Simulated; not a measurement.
# Cs2PtCl6, PBE: a self-consistent calculation at fixed positions

Program: an electronic-structure code (development build), plane waves with its own PAW datasets. The cell matches entry 1010402 of the Crystallography Open Database, at 1.046 times its volume per atom.

## Input

Lengths are in Å, energies in eV and positions fractional. Keys for the starting density, mixing and convergence are left out.

```yaml
crystal:
  lattice:
    - [0.0, 5.170015, 5.170015]
    - [5.170015, 0.0, 5.170015]
    - [5.170015, 5.170015, 0.0]
  atoms:
    - { symbol: Cs, position: [0.25, 0.25, 0.25] }
    - { symbol: Cs, position: [0.75, 0.75, 0.75] }
    - { symbol: Pt, position: [0.0, 0.0, 0.0] }
    - { symbol: Cl, position: [0.76, 0.24, 0.24] }
    - { symbol: Cl, position: [0.24, 0.76, 0.24] }
    - { symbol: Cl, position: [0.24, 0.76, 0.76] }
    - { symbol: Cl, position: [0.76, 0.24, 0.76] }
    - { symbol: Cl, position: [0.24, 0.24, 0.76] }
    - { symbol: Cl, position: [0.76, 0.76, 0.24] }
kpoints:
  mp_grid: { grid: [3, 3, 3], shift: [0.0, 0.0, 0.0] }
magnetization:
  spin_polarized: false
scf:
  occupations: { method: cold, width: 0.0322 }
  lower_state_search: "off"
hamiltonian:
  pseudopotentials: { kind: paw }
  xc: pbe
basis:
  ecutwfc: 420
```

## Result

- Free energy: -30352.4514 eV per cell, -3372.4946 eV per atom (its zero depends on the PAW datasets)
- Energy extrapolated to zero smearing: -30352.4514 eV per cell
- Valence electrons: 78
- k-points at the start of the run: 4
- Spin: not polarised

Electrons near each atom are the smooth valence density's integral over a sphere (radii in Å: Cs 1.40, Pt 1.40, Cl 1.28). The spheres may overlap, only waves up to 11 Å⁻¹ are summed, and the values aren't ionic charges.

| Atom | Electrons |
|---|---|
| Cs 1 | 6.69 |
| Cs 2 | 6.69 |
| Pt 3 | 16.68 |
| Cl 4 | 6.14 |
| Cl 5 | 6.14 |
| Cl 6 | 6.14 |
| Cl 7 | 6.14 |
| Cl 8 | 6.14 |
| Cl 9 | 6.14 |

Long-wave Fourier components of the smooth valence density, as its integral over the cell times exp(-iG·r), in electrons:

| h k l | d, Å | Re | Im |
|---|---|---|---|
| 0 0 1 | 5.970 | 17.7 | 0.00 |
| 0 1 0 | 5.970 | 17.7 | 0.00 |
| 1 0 0 | 5.970 | 17.7 | 0.00 |
| 1 1 1 | 5.970 | 17.7 | 0.00 |
| 0 1 1 | 5.170 | 14.0 | 0.00 |
| 1 0 1 | 5.170 | 14.0 | 0.00 |
| 1 1 0 | 5.170 | 14.0 | 0.00 |
| 1 2 1 | 3.656 | 12.0 | 0.00 |
| 2 1 1 | 3.656 | 12.0 | 0.00 |
| 0 1 -1 | 3.656 | 12.0 | 0.00 |
| 1 0 -1 | 3.656 | 12.0 | 0.00 |
| 1 1 2 | 3.656 | 12.0 | 0.00 |
| 1 -1 0 | 3.656 | 12.0 | 0.00 |
| 0 1 2 | 3.118 | 10.6 | 0.00 |

This state isn't known to be the ground state.
